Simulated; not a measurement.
# Se2Cs3Cl12, PBE: a self-consistent calculation at fixed positions

Program: an electronic-structure code (development build), plane waves with its own PAW datasets. The cell is a crystal's, with a point defect. It was generated, and needn't be a real material.

## Input

Lengths are in Å, energies in eV and positions fractional. Keys for the starting density, mixing and convergence are left out.

```yaml
crystal:
  lattice:
    - [-5.028331, 10.081612, 5.166025]
    - [5.008483, 0.036621, 5.072936]
    - [5.026248, 5.030336, 0.018857]
  atoms:
    - { symbol: Se, position: [0.999174, 0.998423, 0.001511] }
    - { symbol: Se, position: [0.494207, 0.491802, 0.993671] }
    - { symbol: Cs, position: [0.62638, 0.86928, 0.250587] }
    - { symbol: Cs, position: [0.374955, 0.125018, 0.74989] }
    - { symbol: Cs, position: [0.877644, 0.620147, 0.752296] }
    - { symbol: Cl, position: [0.385505, 0.619975, 0.233037] }
    - { symbol: Cl, position: [0.885102, 0.116396, 0.235721] }
    - { symbol: Cl, position: [0.116839, 0.898423, 0.224996] }
    - { symbol: Cl, position: [0.618637, 0.382921, 0.236995] }
    - { symbol: Cl, position: [0.116807, 0.876947, 0.765744] }
    - { symbol: Cl, position: [0.615599, 0.381602, 0.769424] }
    - { symbol: Cl, position: [0.386397, 0.614559, 0.766736] }
    - { symbol: Cl, position: [0.881021, 0.122911, 0.7695] }
    - { symbol: Cl, position: [0.119027, 0.348191, 0.760315] }
    - { symbol: Cl, position: [0.62279, 0.856599, 0.762597] }
    - { symbol: Cl, position: [0.382232, 0.139244, 0.232078] }
    - { symbol: Cl, position: [0.881153, 0.645881, 0.233967] }
kpoints:
  mp_grid: { grid: [2, 3, 3], shift: [0.5, 0.0, 0.0] }
magnetization:
  spin_polarized: false
scf:
  occupations: { method: fermi_dirac }
  lower_state_search: "off"
hamiltonian:
  pseudopotentials: { kind: paw }
  xc: pbe
basis:
  ecutwfc: 420
```

## Result

- Free energy: -40919.8353 eV per cell, -2407.0491 eV per atom (its zero depends on the PAW datasets)
- Energy extrapolated to zero smearing: -40919.7180 eV per cell
- Valence electrons: 143
- k-points at the start of the run: 9
- Spin: not polarised

Electrons near each atom are the smooth valence density's integral over a sphere (radii in Å: Se 1.40, Cs 1.40, Cl 1.28). The spheres may overlap, only waves up to 11 Å⁻¹ are summed, and the values aren't ionic charges.

| Atom | Electrons |
|---|---|
| Se 1 | 14.99 |
| Se 2 | 15.01 |
| Cs 3 | 6.70 |
| Cs 4 | 6.70 |
| Cs 5 | 6.70 |
| Cl 6 | 6.18 |
| Cl 7 | 6.18 |
| Cl 8 | 6.17 |
| Cl 9 | 6.18 |
| Cl 10 | 6.14 |
| Cl 11 | 6.22 |
| Cl 12 | 6.23 |
| Cl 13 | 6.18 |
| Cl 14 | 6.14 |
| Cl 15 | 6.16 |
| Cl 16 | 6.17 |
| Cl 17 | 6.16 |

Long-wave Fourier components of the smooth valence density, as its integral over the cell times exp(-iG·r), in electrons:

| h k l | d, Å | Re | Im |
|---|---|---|---|
| 1 0 0 | 11.716 | -5.67 | 5.62 |
| 0 1 0 | 6.089 | 4.89 | 3.57 |
| 0 1 1 | 6.065 | 5.31 | -6.20 |
| 1 0 1 | 6.052 | 4.88 | 3.44 |
| 2 0 0 | 5.858 | 34.7 | 7.33 |
| 1 1 1 | 5.843 | 33.4 | -4.72 |
| 0 0 1 | 5.814 | 35.2 | 6.75 |
| 1 -1 0 | 5.787 | 35.0 | -6.60 |
| 1 1 0 | 5.086 | 31.2 | 0.30 |
| 2 0 1 | 5.026 | 31.4 | 1.73 |
| 1 -1 -1 | 5.022 | 31.3 | -0.52 |
| 2 1 1 | 4.664 | -3.10 | -5.85 |
| 1 0 -1 | 4.640 | -3.70 | -3.74 |
| 2 -1 0 | 4.597 | -4.12 | -4.40 |

This state isn't known to be the ground state.
